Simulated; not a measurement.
# S6CaPb, PBE: a self-consistent calculation at fixed positions

Program: an electronic-structure code (development build), plane waves with its own PAW datasets. The cell is a known structure type with other elements put in, at an estimated volume. It was generated, and needn't be a real material.

## Input

Lengths are in Å, energies in eV and positions fractional. Keys for the starting density, mixing and convergence are left out.

```yaml
crystal:
  lattice:
    - [0.0, 4.921382, 4.921382]
    - [4.921382, 0.0, 4.921382]
    - [4.921382, 4.921382, 0.0]
  atoms:
    - { symbol: S, position: [0.75, 0.25, 0.25] }
    - { symbol: S, position: [0.25, 0.75, 0.25] }
    - { symbol: S, position: [0.25, 0.75, 0.75] }
    - { symbol: S, position: [0.75, 0.25, 0.75] }
    - { symbol: S, position: [0.25, 0.25, 0.75] }
    - { symbol: S, position: [0.75, 0.75, 0.25] }
    - { symbol: Ca, position: [0.5, 0.5, 0.5] }
    - { symbol: Pb, position: [0.0, 0.0, 0.0] }
kpoints:
  mp_grid: { grid: [3, 3, 3], shift: [0.0, 0.0, 0.0] }
magnetization:
  spin_polarized: false
scf:
  occupations: { method: fermi_dirac }
  lower_state_search: "off"
hamiltonian:
  pseudopotentials: { kind: paw }
  xc: pbe
basis:
  ecutwfc: 420
```

## Result

- Free energy: -19129.7921 eV per cell, -2391.2240 eV per atom (its zero depends on the PAW datasets)
- Energy extrapolated to zero smearing: -19129.6135 eV per cell
- Valence electrons: 60
- k-points at the start of the run: 4
- Spin: not polarised

Electrons near each atom are the smooth valence density's integral over a sphere (radii in Å: S 1.32, Ca 1.40, Pb 1.40). The spheres may overlap, only waves up to 11 Å⁻¹ are summed, and the values aren't ionic charges.

| Atom | Electrons |
|---|---|
| S 1 | 5.13 |
| S 2 | 5.13 |
| S 3 | 5.13 |
| S 4 | 5.13 |
| S 5 | 5.13 |
| S 6 | 5.13 |
| Ca 7 | 9.09 |
| Pb 8 | 12.33 |

Long-wave Fourier components of the smooth valence density, as its integral over the cell times exp(-iG·r), in electrons:

| h k l | d, Å | Re | Im |
|---|---|---|---|
| 0 0 1 | 5.683 | 3.09 | 0.00 |
| 0 1 0 | 5.683 | 3.09 | 0.00 |
| 1 0 0 | 5.683 | 3.09 | 0.00 |
| 1 1 1 | 5.683 | 3.09 | 0.00 |
| 0 1 1 | 4.921 | 26.9 | 0.00 |
| 1 0 1 | 4.921 | 26.9 | 0.00 |
| 1 1 0 | 4.921 | 26.9 | 0.00 |
| 0 1 -1 | 3.480 | 8.45 | 0.00 |
| 1 0 -1 | 3.480 | 8.45 | 0.00 |
| 1 1 2 | 3.480 | 8.45 | 0.00 |
| 1 2 1 | 3.480 | 8.45 | 0.00 |
| 1 -1 0 | 3.480 | 8.45 | 0.00 |
| 2 1 1 | 3.480 | 8.45 | 0.00 |
| 0 1 2 | 2.968 | 1.77 | 0.00 |

This state isn't known to be the ground state.
